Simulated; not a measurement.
# Sr2Ni2Cd3, PBE with spin-orbit coupling: a self-consistent calculation at fixed positions

Program: an electronic-structure code (development build), plane waves with its own PAW datasets. The cell is a known structure type with other elements put in, at an estimated volume. It was generated, and needn't be a real material.

## Input

Lengths are in Å, energies in eV and positions fractional. Keys for the starting density, mixing and convergence are left out.

```yaml
crystal:
  lattice:
    - [4.338822, 0.0, 0.0]
    - [2.169411, -11.560777, 0.0]
    - [0.0, 0.0, -3.989321]
  atoms:
    - { symbol: Sr, position: [0.17641, 0.64718, 0.0] }
    - { symbol: Sr, position: [0.82359, 0.35282, 0.0] }
    - { symbol: Ni, position: [0.28698, 0.42604, 0.5] }
    - { symbol: Ni, position: [0.71302, 0.57396, 0.5] }
    - { symbol: Cd, position: [0.4198, 0.1604, 0.5] }
    - { symbol: Cd, position: [0.5802, 0.8396, 0.5] }
    - { symbol: Cd, position: [0.0, 0.0, 0.0] }
kpoints:
  mp_grid: { grid: [4, 2, 5], shift: [0.5, 0.5, 0.0] }
magnetization:
  noncollinear: true
  spin_orbit: true
scf:
  occupations: { method: gaussian, width: 0.1644 }
hamiltonian:
  pseudopotentials: { kind: paw_fr }
  xc: pbe
basis:
  ecutwfc: 420
```

## Result

- Free energy: -43541.0051 eV per cell, -6220.1436 eV per atom (its zero depends on the PAW datasets)
- Energy extrapolated to zero smearing: -43540.9779 eV per cell
- Valence electrons: 116
- k-points at the start of the run: 12
- Spin: spinor wavefunctions, with every site's spin moment under 0.01 μB

Electrons near each atom are the smooth valence density's integral over a sphere (radii in Å: Sr 1.40, Ni 1.38, Cd 1.40). The spheres may overlap, only waves up to 11 Å⁻¹ are summed, and the values aren't ionic charges.

| Atom | Electrons |
|---|---|
| Sr 1 | 8.08 |
| Sr 2 | 8.08 |
| Ni 3 | 17.30 |
| Ni 4 | 17.30 |
| Cd 5 | 18.59 |
| Cd 6 | 18.59 |
| Cd 7 | 18.54 |

Long-wave Fourier components of the smooth valence density, as its integral over the cell times exp(-iG·r), in electrons:

| h k l | d, Å | Re | Im |
|---|---|---|---|
| 0 1 0 | 11.561 | -2.73 | 0.00 |
| 0 2 0 | 5.780 | 18.2 | 0.00 |
| 1 0 0 | 4.264 | -13.6 | 0.00 |
| 1 1 0 | 4.264 | -13.6 | 0.00 |
| 0 0 1 | 3.989 | -34.1 | 0.00 |
| 0 3 0 | 3.854 | -9.44 | 0.00 |
| 1 2 0 | 3.781 | 21.4 | 0.00 |
| 1 -1 0 | 3.781 | 21.4 | 0.00 |
| 0 1 1 | 3.771 | 18.8 | 0.00 |
| 0 1 -1 | 3.771 | 18.8 | 0.00 |
| 0 2 1 | 3.283 | 6.75 | 0.00 |
| 0 2 -1 | 3.283 | 6.75 | 0.00 |
| 1 3 0 | 3.164 | 18.2 | 0.00 |
| 1 -2 0 | 3.164 | 18.2 | 0.00 |

This state isn't known to be the ground state.
